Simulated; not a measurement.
# Ag2, a composed functional: a self-consistent calculation at fixed positions

Program: an electronic-structure code (development build), plane waves with its own PAW datasets. The system is an isolated atom, molecule or cluster in a periodic box.

## Input

Lengths are in Å, energies in eV and positions fractional. Keys for the starting density, mixing and convergence are left out.

```yaml
crystal:
  lattice:
    - [12.230107, 0.0, 0.0]
    - [0.0, 12.230107, 0.0]
    - [0.0, 0.0, 12.230107]
  atoms:
    - { symbol: Ag, position: [0.5, 0.5, 0.342855144], spin: 2.0 }
    - { symbol: Ag, position: [0.5, 0.5, 0.657144856], spin: 0.0 }
kpoints:
  mp_grid: { grid: [1, 1, 1], shift: [0.0, 0.0, 0.0] }
magnetization:
  spin_polarized: true
scf:
  occupations: { method: fermi_dirac, width: 0.0263 }
hamiltonian:
  pseudopotentials: { kind: paw }
  xc:
    exchange: { pbe: { weight: 1.0, kappa: 0.901, mu: 0.1955 } }
    correlation: { pbe: { weight: 1.0, beta: 0.0852 } }
basis:
  ecutwfc: 420
```

## Result

- Free energy: -15129.3505 eV per cell, -7564.6752 eV per atom (its zero depends on the PAW datasets)
- Energy extrapolated to zero smearing: -15129.3505 eV per cell
- Valence electrons: 38
- k-points at the start of the run: 1
- Spin: collinear, with every site's spin moment under 0.01 μB

Electrons near each atom are the smooth valence density's integral over a sphere (radii in Å: Ag 1.40). The spheres may overlap, only waves up to 11 Å⁻¹ are summed, and the values aren't ionic charges.

| Atom | Electrons |
|---|---|
| Ag 1 | 17.77 |
| Ag 2 | 17.77 |

Long-wave Fourier components of the smooth valence density, as its integral over the cell times exp(-iG·r), in electrons:

| h k l | d, Å | Re | Im |
|---|---|---|---|
| 0 0 1 | 12.230 | -20.5 | 0.00 |
| 0 1 0 | 12.230 | -36.9 | 0.00 |
| 1 0 0 | 12.230 | -36.9 | 0.00 |
| 0 1 1 | 8.648 | 19.9 | 0.00 |
| 0 1 -1 | 8.648 | 19.9 | 0.00 |
| 1 0 1 | 8.648 | 19.9 | 0.00 |
| 1 0 -1 | 8.648 | 19.9 | 0.00 |
| 1 1 0 | 8.648 | 35.9 | 0.00 |
| 1 -1 0 | 8.648 | 35.9 | 0.00 |
| 1 1 1 | 7.061 | -19.3 | 0.00 |
| 1 1 -1 | 7.061 | -19.3 | 0.00 |
| 1 -1 1 | 7.061 | -19.3 | 0.00 |
| 1 -1 -1 | 7.061 | -19.3 | 0.00 |
| 0 0 2 | 6.115 | -13.1 | 0.00 |

This state isn't known to be the ground state.
